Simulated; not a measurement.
# P2Ir2Ba, PBE: a self-consistent calculation at fixed positions

Program: an electronic-structure code (development build), plane waves with its own PAW datasets. The cell is strained, with displaced atoms. It was generated, and needn't be a real material.

## Input

Lengths are in Å, energies in eV and positions fractional. Keys for the starting density, mixing and convergence are left out.

```yaml
crystal:
  lattice:
    - [-0.026318, 3.824239, -0.001724]
    - [3.902253, -0.026318, 0.028545]
    - [1.892495, 1.901707, -6.314252]
  atoms:
    - { symbol: P, position: [0.373756, 0.345472, 0.298592] }
    - { symbol: P, position: [0.650852, 0.650219, 0.698278] }
    - { symbol: Ir, position: [0.752699, 0.23909, 0.503607] }
    - { symbol: Ir, position: [0.269876, 0.766041, 0.500182] }
    - { symbol: Ba, position: [0.018041, 0.027745, 0.97895] }
kpoints:
  mp_grid: { grid: [5, 5, 3], shift: [0.0, 0.5, 0.0] }
magnetization:
  spin_polarized: false
scf:
  occupations: { method: fermi_dirac }
  lower_state_search: "off"
hamiltonian:
  pseudopotentials: { kind: paw }
  xc: pbe
basis:
  ecutwfc: 420
```

## Result

- Free energy: -31335.3146 eV per cell, -6267.0629 eV per atom (its zero depends on the PAW datasets)
- Energy extrapolated to zero smearing: -31335.2727 eV per cell
- Valence electrons: 54
- k-points at the start of the run: 38
- Spin: not polarised

Electrons near each atom are the smooth valence density's integral over a sphere (radii in Å: P 1.39, Ir 1.40, Ba 1.40). The spheres may overlap, only waves up to 11 Å⁻¹ are summed, and the values aren't ionic charges.

| Atom | Electrons |
|---|---|
| P 1 | 5.33 |
| P 2 | 5.48 |
| Ir 3 | 16.54 |
| Ir 4 | 16.55 |
| Ba 5 | 7.43 |

Long-wave Fourier components of the smooth valence density, as its integral over the cell times exp(-iG·r), in electrons:

| h k l | d, Å | Re | Im |
|---|---|---|---|
| 0 0 1 | 6.327 | -24.8 | 1.34 |
| 0 1 0 | 3.744 | 3.73 | -0.92 |
| 0 1 1 | 3.713 | -0.13 | -0.23 |
| 1 0 1 | 3.661 | 3.00 | 0.18 |
| 1 0 0 | 3.660 | 0.06 | -0.18 |
| 0 0 2 | 3.164 | 21.1 | 0.41 |
| 0 1 -1 | 2.885 | 4.20 | -0.93 |
| 0 1 2 | 2.844 | 7.14 | 0.32 |
| 1 0 2 | 2.834 | 5.31 | 0.34 |
| 1 0 -1 | 2.832 | 6.94 | -1.04 |
| 1 -1 0 | 2.750 | -12.4 | 0.90 |
| 1 1 1 | 2.713 | -12.1 | 1.19 |
| 1 -1 1 | 2.532 | 17.9 | -0.58 |
| 1 -1 -1 | 2.512 | 18.1 | -0.81 |

This state isn't known to be the ground state.
